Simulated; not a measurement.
# NaBiK2Cl6, a composed functional: a self-consistent calculation at fixed positions

Program: an electronic-structure code (development build), plane waves with its own PAW datasets. The cell is a known structure type with other elements put in, then strained and with its atoms displaced. It was generated, and needn't be a real material.

## Input

Lengths are in Å, energies in eV and positions fractional. Keys for the starting density, mixing and convergence are left out.

```yaml
crystal:
  lattice:
    - [0.055013, 5.178795, 5.223999]
    - [5.16715, -0.010887, 5.289899]
    - [5.1015, 5.179046, 0.054762]
  atoms:
    - { symbol: Na, position: [0.008458, 0.000137, 0.99208] }
    - { symbol: Bi, position: [0.495764, 0.504848, 0.498072] }
    - { symbol: K, position: [0.246919, 0.239279, 0.251668] }
    - { symbol: K, position: [0.746207, 0.747469, 0.752717] }
    - { symbol: Cl, position: [0.757095, 0.254062, 0.256803] }
    - { symbol: Cl, position: [0.25346, 0.748961, 0.251705] }
    - { symbol: Cl, position: [0.26532, 0.745592, 0.741898] }
    - { symbol: Cl, position: [0.751916, 0.245189, 0.742953] }
    - { symbol: Cl, position: [0.259403, 0.252106, 0.743645] }
    - { symbol: Cl, position: [0.746274, 0.745423, 0.253527] }
kpoints:
  mp_grid: { grid: [3, 3, 3], shift: [0.5, 0.0, 0.0] }
magnetization:
  spin_polarized: false
scf:
  occupations: { method: fermi_dirac, width: 0.1043 }
  lower_state_search: "off"
hamiltonian:
  pseudopotentials: { kind: paw }
  xc: { exchange: r2scan, correlation: pbesol }
basis:
  ecutwfc: 500
```

## Result

- Free energy: -23544.5122 eV per cell, -2354.4512 eV per atom (its zero depends on the PAW datasets)
- Energy extrapolated to zero smearing: -23544.5122 eV per cell
- Valence electrons: 84
- k-points at the start of the run: 14
- Spin: not polarised

Electrons near each atom are the smooth valence density's integral over a sphere (radii in Å: Na 1.40, Bi 1.40, K 1.40, Cl 1.28). The spheres may overlap, only waves up to 11 Å⁻¹ are summed, and the values aren't ionic charges.

| Atom | Electrons |
|---|---|
| Na 1 | 8.41 |
| Bi 2 | 12.79 |
| K 3 | 7.78 |
| K 4 | 7.78 |
| Cl 5 | 6.32 |
| Cl 6 | 6.31 |
| Cl 7 | 6.34 |
| Cl 8 | 6.30 |
| Cl 9 | 6.31 |
| Cl 10 | 6.30 |

Long-wave Fourier components of the smooth valence density, as its integral over the cell times exp(-iG·r), in electrons:

| h k l | d, Å | Re | Im |
|---|---|---|---|
| 0 1 0 | 6.028 | -4.19 | 0.34 |
| 1 1 1 | 6.011 | -6.02 | -0.11 |
| 0 0 1 | 5.926 | -5.33 | 0.24 |
| 1 0 0 | 5.926 | -5.00 | -0.67 |
| 1 1 0 | 5.229 | 16.8 | -2.03 |
| 1 0 1 | 5.184 | 16.6 | -0.55 |
| 0 1 1 | 5.106 | 16.6 | 0.31 |
| 1 2 1 | 3.696 | 19.2 | 1.69 |
| 0 1 -1 | 3.685 | 19.2 | -0.14 |
| 2 1 1 | 3.678 | 19.1 | -0.30 |
| 1 -1 0 | 3.642 | 19.1 | 0.66 |
| 1 1 2 | 3.634 | 19.1 | 1.24 |
| 1 0 -1 | 3.611 | 19.1 | 0.42 |
| 1 2 0 | 3.167 | -1.35 | -0.12 |

This state isn't known to be the ground state.
